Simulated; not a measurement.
# Ca4Ga6Ag2, r2SCAN: a self-consistent calculation at fixed positions

Program: an electronic-structure code (development build), plane waves with its own PAW datasets. The cell is a known structure type with other elements put in, then strained and with its atoms displaced. It was generated, and needn't be a real material.

## Input

Lengths are in Å, energies in eV and positions fractional. Keys for the starting density, mixing and convergence are left out.

```yaml
crystal:
  lattice:
    - [-4.214512, 7.294029, 0.002452]
    - [4.217163, 0.003006, 4.38105]
    - [4.22217, 7.298454, 0.000187]
  atoms:
    - { symbol: Ca, position: [0.251606, 0.496126, 0.753837] }
    - { symbol: Ca, position: [0.748719, 0.501166, 0.252361] }
    - { symbol: Ca, position: [0.264015, 0.505544, 0.242064] }
    - { symbol: Ca, position: [0.770315, 0.524482, 0.743642] }
    - { symbol: Ga, position: [0.849029, 0.028841, 0.308155] }
    - { symbol: Ga, position: [0.1642, 0.999597, 0.679756] }
    - { symbol: Ga, position: [0.677761, 0.000232, 0.158903] }
    - { symbol: Ga, position: [0.316667, 0.996991, 0.839385] }
    - { symbol: Ga, position: [0.155556, 0.003549, 0.148499] }
    - { symbol: Ga, position: [0.845532, 0.994967, 0.838689] }
    - { symbol: Ag, position: [0.677166, 0.005311, 0.670364] }
    - { symbol: Ag, position: [0.340028, 0.003023, 0.328018] }
kpoints:
  mp_grid: { grid: [3, 4, 3], shift: [0.5, 0.5, 0.5] }
magnetization:
  spin_polarized: false
scf:
  occupations: { method: fermi_dirac }
  lower_state_search: "off"
hamiltonian:
  pseudopotentials: { kind: paw }
  xc: r2scan
basis:
  ecutwfc: 500
```

## Result

- Free energy: -45241.1025 eV per cell, -3770.0919 eV per atom (its zero depends on the PAW datasets)
- Energy extrapolated to zero smearing: -45241.0004 eV per cell
- Valence electrons: 156
- k-points at the start of the run: 18
- Spin: not polarised

Electrons near each atom are the smooth valence density's integral over a sphere (radii in Å: Ca 1.40, Ga 1.40, Ag 1.40). The spheres may overlap, only waves up to 11 Å⁻¹ are summed, and the values aren't ionic charges.

| Atom | Electrons |
|---|---|
| Ca 1 | 8.40 |
| Ca 2 | 8.41 |
| Ca 3 | 8.33 |
| Ca 4 | 8.34 |
| Ga 5 | 12.28 |
| Ga 6 | 12.35 |
| Ga 7 | 12.30 |
| Ga 8 | 12.34 |
| Ga 9 | 12.26 |
| Ga 10 | 12.32 |
| Ag 11 | 18.24 |
| Ag 12 | 18.24 |

Long-wave Fourier components of the smooth valence density, as its integral over the cell times exp(-iG·r), in electrons:

| h k l | d, Å | Re | Im |
|---|---|---|---|
| 1 0 1 | 7.296 | -1.21 | 1.59 |
| 0 0 1 | 5.613 | 0.61 | 0.17 |
| 0 1 1 | 5.612 | -2.84 | 1.70 |
| 1 0 0 | 5.611 | -0.29 | 0.10 |
| 1 -1 0 | 5.608 | -1.18 | 0.78 |
| 0 1 0 | 4.382 | 67.0 | -1.21 |
| 1 -1 -1 | 4.218 | 9.49 | -1.36 |
| 1 1 2 | 3.799 | 10.3 | -1.93 |
| 1 0 2 | 3.799 | 9.36 | -2.94 |
| 2 0 1 | 3.797 | 8.30 | -5.32 |
| 2 -1 1 | 3.796 | 9.58 | -2.55 |
| 1 1 1 | 3.757 | -3.18 | -1.61 |
| 1 -1 1 | 3.756 | 1.14 | 2.19 |
| 0 1 2 | 3.654 | -19.1 | -0.88 |

This state isn't known to be the ground state.
